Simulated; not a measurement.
# BaAs2Rh2F8, revPBE: a self-consistent calculation at fixed positions

Program: an electronic-structure code (development build), plane waves with its own PAW datasets. The cell is a slab in vacuum. It was generated, and needn't be a real material.

## Input

Lengths are in Å, energies in eV and positions fractional. Keys for the starting density, mixing and convergence are left out.

```yaml
crystal:
  lattice:
    - [5.100348, 0.0, 0.0]
    - [-2.591903, -4.702562, 0.0]
    - [0.0, 0.0, 24.50818265]
  atoms:
    - { symbol: Ba, position: [0.838612, 0.236185, 0.53994387] }
    - { symbol: As, position: [0.096657, 0.838616, 0.62437733] }
    - { symbol: As, position: [0.475014, 0.542852, 0.43017928] }
    - { symbol: Rh, position: [0.14666, 0.875398, 0.35136211] }
    - { symbol: Rh, position: [0.780224, 0.193508, 0.34682294] }
    - { symbol: F, position: [0.121113, 0.853784, 0.55701615] }
    - { symbol: F, position: [0.501836, 0.587893, 0.50045232] }
    - { symbol: F, position: [0.797493, 0.509033, 0.65036346] }
    - { symbol: F, position: [0.141985, 0.197013, 0.63793515] }
    - { symbol: F, position: [0.513046, 0.933009, 0.65317706] }
    - { symbol: F, position: [0.848488, 0.898628, 0.4099761] }
    - { symbol: F, position: [0.451479, 0.193867, 0.41794166] }
    - { symbol: F, position: [0.162373, 0.514507, 0.40687139] }
kpoints:
  mp_grid: { grid: [4, 4, 1], shift: [0.5, 0.5, 0.0] }
magnetization:
  spin_polarized: false
scf:
  occupations: { method: fermi_dirac }
  lower_state_search: "off"
hamiltonian:
  pseudopotentials: { kind: paw }
  xc: revpbe
efield:
  axis: 3
  dipole_correction: true
  amplitude: -0.102
basis:
  ecutwfc: 420
```

## Result

- Free energy: -34962.4897 eV per cell, -2689.4223 eV per atom (its zero depends on the PAW datasets)
- Energy extrapolated to zero smearing: -34962.2874 eV per cell
- Valence electrons: 130
- k-points at the start of the run: 8
- Spin: not polarised

Electrons near each atom are the smooth valence density's integral over a sphere (radii in Å: Ba 1.40, As 1.40, Rh 1.40, F 0.96). The spheres may overlap, only waves up to 11 Å⁻¹ are summed, and the values aren't ionic charges.

| Atom | Electrons |
|---|---|
| Ba 1 | 7.29 |
| As 2 | 15.43 |
| As 3 | 15.86 |
| Rh 4 | 15.87 |
| Rh 5 | 15.80 |
| F 6 | 6.86 |
| F 7 | 6.79 |
| F 8 | 6.71 |
| F 9 | 6.70 |
| F 10 | 6.63 |
| F 11 | 6.71 |
| F 12 | 6.73 |
| F 13 | 6.86 |

Long-wave Fourier components of the smooth valence density, as its integral over the cell times exp(-iG·r), in electrons:

| h k l | d, Å | Re | Im |
|---|---|---|---|
| 0 0 1 | 24.508 | -96.9 | -12.7 |
| 0 0 2 | 12.254 | 22.1 | 17.6 |
| 0 0 3 | 8.169 | 41.7 | -14.2 |
| 0 0 4 | 6.127 | -56.8 | 8.08 |
| 0 0 5 | 4.902 | 27.7 | -4.01 |
| 0 1 0 | 4.703 | 10.9 | 8.09 |
| 0 1 1 | 4.618 | -10.5 | -7.34 |
| 0 1 -1 | 4.618 | 4.18 | -7.18 |
| 1 -1 0 | 4.500 | -2.21 | -13.2 |
| 1 0 0 | 4.467 | 10.3 | -5.87 |
| 1 -1 1 | 4.426 | 4.63 | 9.66 |
| 1 -1 -1 | 4.426 | -11.7 | 5.11 |
| 1 0 1 | 4.394 | -0.14 | 9.62 |
| 1 0 -1 | 4.394 | -7.89 | 1.68 |

This state isn't known to be the ground state.
